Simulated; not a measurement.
# Nb6Mn6Ge5, r2SCAN: a self-consistent calculation at fixed positions

Program: an electronic-structure code (development build), plane waves with its own PAW datasets. The cell is a crystal's, with a point defect. It was generated, and needn't be a real material.

## Input

Lengths are in Å, energies in eV and positions fractional. Keys for the starting density, mixing and convergence are left out.

```yaml
crystal:
  lattice:
    - [6.568524, -0.031951, -0.004267]
    - [-3.314301, 5.795701, 3.693397]
    - [-0.004738, 0.016826, 7.35628]
  atoms:
    - { symbol: Nb, position: [0.595308, 0.006153, 0.264366] }
    - { symbol: Nb, position: [0.569656, 0.963554, 0.761485] }
    - { symbol: Nb, position: [0.397157, 0.373986, 0.085829] }
    - { symbol: Nb, position: [0.493059, 0.409365, 0.544393] }
    - { symbol: Nb, position: [0.975058, 0.563408, 0.454453] }
    - { symbol: Nb, position: [0.978896, 0.571874, 0.986762] }
    - { symbol: Mn, position: [0.236822, 0.968043, 0.002771] }
    - { symbol: Mn, position: [0.230372, 0.973188, 0.479978] }
    - { symbol: Mn, position: [0.747981, 0.784146, 0.134664] }
    - { symbol: Mn, position: [0.789018, 0.822859, 0.57666] }
    - { symbol: Mn, position: [0.024926, 0.246741, 0.353448] }
    - { symbol: Mn, position: [0.989095, 0.26522, 0.873503] }
    - { symbol: Ge, position: [0.269913, 0.616703, 0.218424] }
    - { symbol: Ge, position: [0.397609, 0.662511, 0.641538] }
    - { symbol: Ge, position: [0.629922, 0.347863, 0.315798] }
    - { symbol: Ge, position: [0.663571, 0.308038, 0.825155] }
    - { symbol: Ge, position: [0.020197, 0.994907, 0.234026] }
kpoints:
  mp_grid: { grid: [3, 3, 3], shift: [0.0, 0.5, 0.5] }
magnetization:
  spin_polarized: false
scf:
  occupations: { method: fermi_dirac, width: 0.0471 }
  lower_state_search: "off"
hamiltonian:
  pseudopotentials: { kind: paw }
  xc: r2scan
basis:
  ecutwfc: 500
```

## Result

- Free energy: -72311.0353 eV per cell, -4253.5903 eV per atom (its zero depends on the PAW datasets)
- Energy extrapolated to zero smearing: -72310.9714 eV per cell
- Valence electrons: 238
- k-points at the start of the run: 14
- Spin: not polarised

Electrons near each atom are the smooth valence density's integral over a sphere (radii in Å: Nb 1.40, Mn 1.40, Ge 1.40). The spheres may overlap, only waves up to 11 Å⁻¹ are summed, and the values aren't ionic charges.

| Atom | Electrons |
|---|---|
| Nb 1 | 11.30 |
| Nb 2 | 11.10 |
| Nb 3 | 11.44 |
| Nb 4 | 11.66 |
| Nb 5 | 11.45 |
| Nb 6 | 11.17 |
| Mn 7 | 14.58 |
| Mn 8 | 14.70 |
| Mn 9 | 14.67 |
| Mn 10 | 14.80 |
| Mn 11 | 14.83 |
| Mn 12 | 14.54 |
| Ge 13 | 13.64 |
| Ge 14 | 13.46 |
| Ge 15 | 13.97 |
| Ge 16 | 13.65 |
| Ge 17 | 13.93 |

Long-wave Fourier components of the smooth valence density, as its integral over the cell times exp(-iG·r), in electrons:

| h k l | d, Å | Re | Im |
|---|---|---|---|
| 0 1 1 | 6.216 | 2.32 | -14.3 |
| 0 0 1 | 6.191 | -6.12 | -27.2 |
| 0 1 0 | 5.771 | 4.47 | -1.73 |
| 1 -1 0 | 5.732 | 2.55 | -1.95 |
| 1 0 0 | 5.685 | 1.99 | 3.62 |
| 1 -1 -1 | 4.902 | -3.31 | 16.0 |
| 1 0 1 | 4.896 | -1.61 | -19.6 |
| 1 -2 -1 | 3.755 | -13.6 | 5.81 |
| 1 -1 1 | 3.741 | -12.0 | -17.3 |
| 1 1 1 | 3.726 | 3.23 | -4.12 |
| 1 0 -1 | 3.718 | 16.7 | 12.9 |
| 0 1 2 | 3.678 | 49.9 | 13.2 |
| 0 2 1 | 3.416 | -8.09 | -15.5 |
| 0 1 -1 | 3.403 | 0.55 | -3.09 |

This state isn't known to be the ground state.
